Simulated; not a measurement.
# Li4Tl2Mg2, r2SCAN: a self-consistent calculation at fixed positions

Program: an electronic-structure code (development build), plane waves with its own PAW datasets. The cell is a known structure type with other elements put in, at an estimated volume, with no exact symmetry. It was generated, and needn't be a real material.

## Input

Lengths are in Å, energies in eV and positions fractional. Keys for the starting density, mixing and convergence are left out.

```yaml
crystal:
  lattice:
    - [-3.47615134, 7.10338408, 3.33754569]
    - [3.5124655, -0.06587091, 3.50560369]
    - [3.42996669, 3.52028627, 0.01662789]
  atoms:
    - { symbol: Li, position: [0.121255, 0.380049, 0.252727] }
    - { symbol: Li, position: [0.615814, 0.86123, 0.248989] }
    - { symbol: Li, position: [0.390646, 0.152112, 0.724502] }
    - { symbol: Li, position: [0.876004, 0.611395, 0.755137] }
    - { symbol: Tl, position: [0.236079, 0.751251, 0.51624] }
    - { symbol: Tl, position: [0.742868, 0.241695, 0.506826] }
    - { symbol: Mg, position: [0.004044, 0.02838, 0.973967] }
    - { symbol: Mg, position: [0.493409, 0.488994, 0.019581] }
kpoints:
  mp_grid: { grid: [3, 4, 5], shift: [0.0, 0.0, 0.0] }
magnetization:
  spin_polarized: false
scf:
  occupations: { method: fermi_dirac }
  lower_state_search: "off"
hamiltonian:
  pseudopotentials: { kind: paw }
  xc: r2scan
basis:
  ecutwfc: 500
```

## Result

- Free energy: -27592.0720 eV per cell, -3449.0090 eV per atom (its zero depends on the PAW datasets)
- Energy extrapolated to zero smearing: -27592.0371 eV per cell
- Valence electrons: 58
- k-points at the start of the run: 31
- Spin: not polarised

Electrons near each atom are the smooth valence density's integral over a sphere (radii in Å: Li 1.40, Tl 1.40, Mg 1.40). The spheres may overlap, only waves up to 11 Å⁻¹ are summed, and the values aren't ionic charges.

| Atom | Electrons |
|---|---|
| Li 1 | 2.60 |
| Li 2 | 2.59 |
| Li 3 | 2.61 |
| Li 4 | 2.60 |
| Tl 5 | 11.31 |
| Tl 6 | 11.31 |
| Mg 7 | 8.74 |
| Mg 8 | 8.75 |

Long-wave Fourier components of the smooth valence density, as its integral over the cell times exp(-iG·r), in electrons:

| h k l | d, Å | Re | Im |
|---|---|---|---|
| 1 0 0 | 7.975 | 0.27 | -0.47 |
| 1 0 1 | 4.251 | 0.16 | 2.02 |
| 0 1 0 | 4.238 | -0.16 | -2.18 |
| 0 1 1 | 4.189 | -0.77 | 0.50 |
| 1 -1 0 | 4.119 | -2.46 | 0.21 |
| 1 1 1 | 4.018 | -2.52 | -0.72 |
| 0 0 1 | 3.990 | -2.47 | 1.58 |
| 2 0 0 | 3.987 | -1.14 | -2.13 |
| 2 0 1 | 3.551 | 23.3 | 1.38 |
| 1 -1 -1 | 3.461 | 22.8 | 2.70 |
| 1 1 0 | 3.454 | 22.7 | 0.81 |
| 2 -1 0 | 3.267 | -1.34 | 0.69 |
| 2 1 1 | 3.189 | 0.91 | -0.61 |
| 1 0 -1 | 3.135 | -0.33 | -2.31 |

This state isn't known to be the ground state.
